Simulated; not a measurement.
# Pt2Ga3Pb5, a composed functional: a self-consistent calculation at fixed positions

Program: an electronic-structure code (development build), plane waves with its own PAW datasets. The cell is a stack of two films. It was generated, and needn't be a real material.

## Input

Lengths are in Å, energies in eV and positions fractional. Keys for the starting density, mixing and convergence are left out.

```yaml
crystal:
  lattice:
    - [3.786582, -0.012366, 0.083002]
    - [-1.62173, 3.574268, -0.08769]
    - [0.402273, -0.281968, 17.824432]
  atoms:
    - { symbol: Pt, position: [0.256702, 0.533651, 0.222262] }
    - { symbol: Pt, position: [0.535971, 0.204517, 0.107277] }
    - { symbol: Ga, position: [0.827686, 0.914624, 0.16193] }
    - { symbol: Ga, position: [0.109199, 0.560222, 0.051341] }
    - { symbol: Ga, position: [0.614712, 0.199036, 0.298836] }
    - { symbol: Pb, position: [0.336145, 0.855214, 0.416189] }
    - { symbol: Pb, position: [0.898934, 0.357242, 0.536417] }
    - { symbol: Pb, position: [0.504025, 0.990914, 0.671948] }
    - { symbol: Pb, position: [0.961709, 0.429522, 0.772678] }
    - { symbol: Pb, position: [0.315037, 0.865069, 0.907894] }
kpoints:
  mp_grid: { grid: [5, 5, 1], shift: [0.0, 0.0, 0.0] }
magnetization:
  spin_polarized: false
scf:
  occupations: { method: fermi_dirac }
  lower_state_search: "off"
hamiltonian:
  pseudopotentials: { kind: paw }
  xc: { exchange: rpbe, correlation: pbe }
basis:
  ecutwfc: 420
```

## Result

- Free energy: -96044.8949 eV per cell, -9604.4895 eV per atom (its zero depends on the PAW datasets)
- Energy extrapolated to zero smearing: -96044.8319 eV per cell
- Valence electrons: 145
- k-points at the start of the run: 13
- Spin: not polarised

Electrons near each atom are the smooth valence density's integral over a sphere (radii in Å: Pt 1.40, Ga 1.40, Pb 1.40). The spheres may overlap, only waves up to 11 Å⁻¹ are summed, and the values aren't ionic charges.

| Atom | Electrons |
|---|---|
| Pt 1 | 17.16 |
| Pt 2 | 17.42 |
| Ga 3 | 12.89 |
| Ga 4 | 12.30 |
| Ga 5 | 12.05 |
| Pb 6 | 12.10 |
| Pb 7 | 12.04 |
| Pb 8 | 12.20 |
| Pb 9 | 12.19 |
| Pb 10 | 11.96 |

Long-wave Fourier components of the smooth valence density, as its integral over the cell times exp(-iG·r), in electrons:

| h k l | d, Å | Re | Im |
|---|---|---|---|
| 0 0 1 | 17.805 | 13.7 | -26.4 |
| 0 0 2 | 8.903 | -14.4 | -23.4 |
| 0 0 3 | 5.935 | -14.4 | -8.60 |
| 0 0 4 | 4.451 | -2.87 | 3.18 |
| 0 1 0 | 3.568 | 0.28 | -6.68 |
| 0 0 5 | 3.561 | -13.5 | -0.63 |
| 0 1 -1 | 3.519 | -0.56 | 3.74 |
| 0 1 1 | 3.478 | -7.83 | 6.93 |
| 1 0 0 | 3.442 | -8.80 | -8.35 |
| 1 0 1 | 3.397 | 0.35 | 3.09 |
| 1 0 -1 | 3.362 | 3.27 | -19.0 |
| 0 1 -2 | 3.347 | 12.6 | 3.12 |
| 0 1 2 | 3.278 | -10.1 | 9.25 |
| 1 0 2 | 3.241 | 20.4 | -7.75 |

This state isn't known to be the ground state.
